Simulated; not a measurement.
# MnO, PBE: a self-consistent calculation at fixed positions

Program: an electronic-structure code (development build), plane waves with its own PAW datasets. The cell is a known structure type with other elements put in, at an estimated volume. It was generated, and needn't be a real material.

## Input

Lengths are in Å, energies in eV and positions fractional. Keys for the starting density, mixing and convergence are left out.

```yaml
crystal:
  lattice:
    - [0.0, 2.1981878, 2.1981878]
    - [2.1981878, 0.0, 2.1981878]
    - [2.1981878, 2.1981878, 0.0]
  atoms:
    - { symbol: Mn, position: [0.0, 0.0, 0.0], spin: 5.0 }
    - { symbol: O, position: [0.5, 0.5, 0.5] }
kpoints:
  mp_grid: { grid: [7, 7, 7], shift: [0.0, 0.0, 0.0] }
magnetization:
  spin_polarized: true
scf:
  occupations: { method: gaussian, width: 0.0965 }
hamiltonian:
  pseudopotentials: { kind: paw }
  xc: pbe
basis:
  ecutwfc: 420
```

## Result

- Free energy: -4466.1738 eV per cell, -2233.0869 eV per atom (its zero depends on the PAW datasets)
- Energy extrapolated to zero smearing: -4466.1717 eV per cell
- Valence electrons: 21
- k-points at the start of the run: 20
- Spin: collinear
- Total spin moment of the cell: about 4.6 μB

Electrons near each atom are the smooth valence density's integral over a sphere (radii in Å: Mn 1.40, O 0.95). The spheres may overlap, only waves up to 11 Å⁻¹ are summed, and the values aren't ionic charges. The spin moments are the program's own, from other spheres that don't overlap.

| Atom | Electrons | Spin moment, μB |
|---|---|---|
| Mn 1 | 14.30 | 3.92 |
| O 2 | 5.67 | 0.21 |

Long-wave Fourier components of the smooth valence density, as its integral over the cell times exp(-iG·r), in electrons:

| h k l | d, Å | Re | Im |
|---|---|---|---|
| 0 0 1 | 2.538 | 5.35 | 0.00 |
| 0 1 0 | 2.538 | 5.35 | 0.00 |
| 1 0 0 | 2.538 | 5.35 | 0.00 |
| 1 1 1 | 2.538 | 5.35 | 0.00 |
| 0 1 1 | 2.198 | 11.7 | 0.00 |
| 1 0 1 | 2.198 | 11.7 | 0.00 |
| 1 1 0 | 2.198 | 11.7 | 0.00 |
| 0 1 -1 | 1.554 | 7.51 | 0.00 |
| 1 0 -1 | 1.554 | 7.51 | 0.00 |
| 1 1 2 | 1.554 | 7.51 | 0.00 |
| 1 2 1 | 1.554 | 7.51 | 0.00 |
| 1 -1 0 | 1.554 | 7.51 | 0.00 |
| 2 1 1 | 1.554 | 7.51 | 0.00 |
| 0 1 2 | 1.326 | 2.98 | 0.00 |

This state isn't known to be the ground state.
